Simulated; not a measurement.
# CuHg2Ti, r2SCAN: a self-consistent calculation at fixed positions

Program: an electronic-structure code (development build), plane waves with its own PAW datasets. The cell is strained, with displaced atoms. It was generated, and needn't be a real material.

## Input

Lengths are in Å, energies in eV and positions fractional. Keys for the starting density, mixing and convergence are left out.

```yaml
crystal:
  lattice:
    - [-0.00123, 2.978457, 2.954676]
    - [2.974457, -0.00673, 2.960177]
    - [2.977899, 2.9874, -0.010173]
  atoms:
    - { symbol: Cu, position: [0.498217, 0.50617, 0.498908] }
    - { symbol: Hg, position: [0.764171, 0.733722, 0.756548] }
    - { symbol: Hg, position: [0.990165, 0.992207, 0.015905] }
    - { symbol: Ti, position: [0.243363, 0.263683, 0.240443] }
kpoints:
  mp_grid: { grid: [5, 5, 5], shift: [0.0, 0.0, 0.5] }
magnetization:
  spin_polarized: false
scf:
  occupations: { method: fermi_dirac, width: 0.0254 }
  lower_state_search: "off"
hamiltonian:
  pseudopotentials: { kind: paw }
  xc: r2scan
basis:
  ecutwfc: 500
```

## Result

- Free energy: -36787.9648 eV per cell, -9196.9912 eV per atom (its zero depends on the PAW datasets)
- Energy extrapolated to zero smearing: -36787.9631 eV per cell
- Valence electrons: 71
- k-points at the start of the run: 63
- Spin: not polarised

Electrons near each atom are the smooth valence density's integral over a sphere (radii in Å: Cu 1.40, Hg 1.40, Ti 1.40). The spheres may overlap, only waves up to 11 Å⁻¹ are summed, and the values aren't ionic charges.

| Atom | Electrons |
|---|---|
| Cu 1 | 19.22 |
| Hg 2 | 19.37 |
| Hg 3 | 19.37 |
| Ti 4 | 11.44 |

Long-wave Fourier components of the smooth valence density, as its integral over the cell times exp(-iG·r), in electrons:

| h k l | d, Å | Re | Im |
|---|---|---|---|
| 0 0 1 | 3.444 | -0.62 | 4.25 |
| 0 1 0 | 3.439 | -3.75 | 6.95 |
| 1 0 0 | 3.430 | -0.09 | 6.34 |
| 1 1 1 | 3.428 | -2.15 | -5.24 |
| 1 0 1 | 2.986 | 7.42 | 0.64 |
| 0 1 1 | 2.977 | 7.28 | -1.67 |
| 1 1 0 | 2.962 | 7.21 | 1.14 |
| 1 1 2 | 2.109 | 33.7 | -1.10 |
| 0 1 -1 | 2.109 | 33.5 | 1.16 |
| 1 -1 0 | 2.107 | 33.5 | -0.24 |
| 1 0 -1 | 2.102 | 33.5 | 0.90 |
| 1 2 1 | 2.098 | 33.5 | 0.06 |
| 2 1 1 | 2.098 | 33.4 | -0.18 |
| 1 0 2 | 1.802 | -5.80 | -3.37 |

This state isn't known to be the ground state.
